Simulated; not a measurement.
# LiF2Ga, r2SCAN: a self-consistent calculation at fixed positions

Program: an electronic-structure code (development build), plane waves with its own PAW datasets. The cell is a known structure type with other elements put in, then strained and with its atoms displaced. It was generated, and needn't be a real material.

## Input

Lengths are in Å, energies in eV and positions fractional. Keys for the starting density, mixing and convergence are left out.

```yaml
crystal:
  lattice:
    - [-0.040803, 3.193468, 3.094269]
    - [3.038109, -0.002516, 3.055982]
    - [2.933118, 3.050189, 0.102476]
  atoms:
    - { symbol: Li, position: [0.474121, 0.50131, 0.526595] }
    - { symbol: F, position: [0.329825, 0.160061, 0.255422] }
    - { symbol: F, position: [0.767418, 0.772615, 0.700444] }
    - { symbol: Ga, position: [0.008102, 0.990448, 0.972755] }
kpoints:
  mp_grid: { grid: [5, 5, 5], shift: [0.0, 0.0, 0.0] }
magnetization:
  spin_polarized: false
scf:
  occupations: { method: fermi_dirac }
  lower_state_search: "off"
hamiltonian:
  pseudopotentials: { kind: paw }
  xc: r2scan
basis:
  ecutwfc: 500
```

## Result

- Free energy: -5616.5938 eV per cell, -1404.1484 eV per atom (its zero depends on the PAW datasets)
- Energy extrapolated to zero smearing: -5616.5938 eV per cell
- Valence electrons: 30
- k-points at the start of the run: 63
- Spin: not polarised

Electrons near each atom are the smooth valence density's integral over a sphere (radii in Å: Li 1.40, F 0.96, Ga 1.40). The spheres may overlap, only waves up to 11 Å⁻¹ are summed, and the values aren't ionic charges.

| Atom | Electrons |
|---|---|
| Li 1 | 2.33 |
| F 2 | 6.67 |
| F 3 | 6.67 |
| Ga 4 | 11.57 |

Long-wave Fourier components of the smooth valence density, as its integral over the cell times exp(-iG·r), in electrons:

| h k l | d, Å | Re | Im |
|---|---|---|---|
| 1 0 0 | 3.603 | 5.70 | -0.18 |
| 0 1 0 | 3.547 | 11.9 | 1.52 |
| 1 1 1 | 3.543 | 7.91 | 1.77 |
| 0 0 1 | 3.387 | 5.63 | 1.70 |
| 1 0 1 | 3.118 | 0.55 | 2.83 |
| 1 1 0 | 3.021 | -0.11 | 1.37 |
| 0 1 1 | 3.003 | 0.30 | -1.99 |
| 2 1 1 | 2.222 | 17.5 | -1.06 |
| 1 -1 0 | 2.217 | 15.6 | -4.33 |
| 1 2 1 | 2.155 | 16.6 | 3.78 |
| 0 1 -1 | 2.121 | 16.1 | -0.03 |
| 1 1 2 | 2.112 | 16.5 | 3.75 |
| 1 0 -1 | 2.106 | 16.2 | -4.74 |
| 2 0 1 | 1.915 | 8.91 | -1.63 |

This state isn't known to be the ground state.
